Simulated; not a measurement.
# BPrV3, PBE: a self-consistent calculation at fixed positions

Program: an electronic-structure code (development build), plane waves with its own PAW datasets. The cell is a known structure type with other elements put in, at an estimated volume. It was generated, and needn't be a real material.

## Input

Lengths are in Å, energies in eV and positions fractional. Keys for the starting density, mixing and convergence are left out.

```yaml
crystal:
  lattice:
    - [4.09976152, 0.0, 0.0]
    - [0.0, 4.09976152, 0.0]
    - [0.0, 0.0, 4.09976152]
  atoms:
    - { symbol: B, position: [0.5, 0.5, 0.5] }
    - { symbol: Pr, position: [0.0, 0.0, 0.0] }
    - { symbol: V, position: [0.0, 0.5, 0.5] }
    - { symbol: V, position: [0.5, 0.0, 0.5] }
    - { symbol: V, position: [0.5, 0.5, 0.0] }
kpoints:
  mp_grid: { grid: [5, 5, 5], shift: [0.0, 0.0, 0.0] }
magnetization:
  spin_polarized: true
scf:
  occupations: { method: fermi_dirac }
hamiltonian:
  pseudopotentials: { kind: paw }
  xc: pbe
basis:
  ecutwfc: 420
```

## Result

- Free energy: -15826.4451 eV per cell, -3165.2890 eV per atom (its zero depends on the PAW datasets)
- Energy extrapolated to zero smearing: -15826.3019 eV per cell
- Valence electrons: 55
- k-points at the start of the run: 10
- Spin: collinear
- Total spin moment of the cell: about 4.0 μB

Electrons near each atom are the smooth valence density's integral over a sphere (radii in Å: B 1.15, Pr 1.40, V 1.40). The spheres may overlap, only waves up to 11 Å⁻¹ are summed, and the values aren't ionic charges. The spin moments are the program's own, from other spheres that don't overlap.

| Atom | Electrons | Spin moment, μB |
|---|---|---|
| B 1 | 3.52 | -0.01 |
| Pr 2 | 10.89 | 1.80 |
| V 3 | 12.62 | 0.47 |
| V 4 | 12.62 | 0.47 |
| V 5 | 12.62 | 0.47 |

Long-wave Fourier components of the smooth valence density, as its integral over the cell times exp(-iG·r), in electrons:

| h k l | d, Å | Re | Im |
|---|---|---|---|
| 0 0 1 | 4.100 | -4.08 | 0.00 |
| 0 1 0 | 4.100 | -4.08 | 0.00 |
| 1 0 0 | 4.100 | -4.08 | 0.00 |
| 0 1 1 | 2.899 | -1.37 | 0.00 |
| 0 1 -1 | 2.899 | -1.37 | 0.00 |
| 1 0 1 | 2.899 | -1.37 | 0.00 |
| 1 0 -1 | 2.899 | -1.37 | 0.00 |
| 1 1 0 | 2.899 | -1.37 | 0.00 |
| 1 -1 0 | 2.899 | -1.37 | 0.00 |
| 1 1 1 | 2.367 | 23.1 | 0.00 |
| 1 1 -1 | 2.367 | 23.1 | 0.00 |
| 1 -1 1 | 2.367 | 23.1 | 0.00 |
| 1 -1 -1 | 2.367 | 23.1 | 0.00 |
| 0 0 2 | 2.050 | 20.6 | 0.00 |

This state isn't known to be the ground state. An open f shell has many self-consistent states, and a run often ends in a higher one.
